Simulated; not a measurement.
# La3Pd3Cd3, BLYP: a self-consistent calculation at fixed positions

Program: an electronic-structure code (development build), plane waves with its own PAW datasets. The cell is a known structure type with other elements put in, then strained and with its atoms displaced. It was generated, and needn't be a real material.

## Input

Lengths are in Å, energies in eV and positions fractional. Keys for the starting density, mixing and convergence are left out.

```yaml
crystal:
  lattice:
    - [4.209636, 7.179521, 0.058497]
    - [-4.065563, 7.096341, 0.018125]
    - [0.021592, 0.023659, 4.402508]
  atoms:
    - { symbol: La, position: [0.596424, 0.391469, 0.488876] }
    - { symbol: La, position: [0.4234, 0.990317, 0.50802] }
    - { symbol: La, position: [0.00673, 0.58649, 0.481787] }
    - { symbol: Pd, position: [0.002292, 0.966706, 0.486019] }
    - { symbol: Cd, position: [0.260109, 0.778015, 0.994335] }
    - { symbol: Cd, position: [0.789398, 0.982874, 0.954156] }
    - { symbol: Cd, position: [0.990602, 0.232644, 0.045516] }
    - { symbol: Pd, position: [0.330361, 0.34045, 0.992174] }
    - { symbol: Pd, position: [0.684626, 0.665315, 0.952286] }
kpoints:
  mp_grid: { grid: [3, 3, 4], shift: [0.5, 0.5, 0.0] }
magnetization:
  spin_polarized: false
scf:
  occupations: { method: fermi_dirac, width: 0.0366 }
  lower_state_search: "off"
hamiltonian:
  pseudopotentials: { kind: paw }
  xc: blyp
basis:
  ecutwfc: 420
```

## Result

- Free energy: -64585.9034 eV per cell, -7176.2115 eV per atom (its zero depends on the PAW datasets)
- Energy extrapolated to zero smearing: -64585.8816 eV per cell
- Valence electrons: 147
- k-points at the start of the run: 19
- Spin: not polarised

Electrons near each atom are the smooth valence density's integral over a sphere (radii in Å: La 1.40, Pd 1.40, Cd 1.40). The spheres may overlap, only waves up to 11 Å⁻¹ are summed, and the values aren't ionic charges.

| Atom | Electrons |
|---|---|
| La 1 | 8.10 |
| La 2 | 8.10 |
| La 3 | 8.12 |
| Pd 4 | 17.24 |
| Cd 5 | 18.73 |
| Cd 6 | 18.77 |
| Cd 7 | 18.71 |
| Pd 8 | 17.16 |
| Pd 9 | 17.16 |

Long-wave Fourier components of the smooth valence density, as its integral over the cell times exp(-iG·r), in electrons:

| h k l | d, Å | Re | Im |
|---|---|---|---|
| 1 0 0 | 7.221 | 17.5 | 1.60 |
| 1 1 0 | 7.136 | 16.1 | 1.09 |
| 0 1 0 | 7.096 | 16.8 | 5.13 |
| 0 0 1 | 4.402 | 42.5 | 3.54 |
| 2 1 0 | 4.161 | 19.2 | -13.6 |
| 1 -1 0 | 4.137 | 23.5 | 14.0 |
| 1 2 0 | 4.089 | 26.2 | 16.4 |
| 1 0 1 | 3.782 | -10.4 | -7.34 |
| 1 1 1 | 3.765 | -9.32 | -8.97 |
| 0 1 -1 | 3.746 | 3.07 | -2.25 |
| 1 0 -1 | 3.736 | 2.06 | 6.66 |
| 0 1 1 | 3.736 | -12.7 | 0.72 |
| 1 1 -1 | 3.729 | 0.75 | -1.86 |
| 2 0 0 | 3.611 | -6.13 | 11.0 |

This state isn't known to be the ground state.
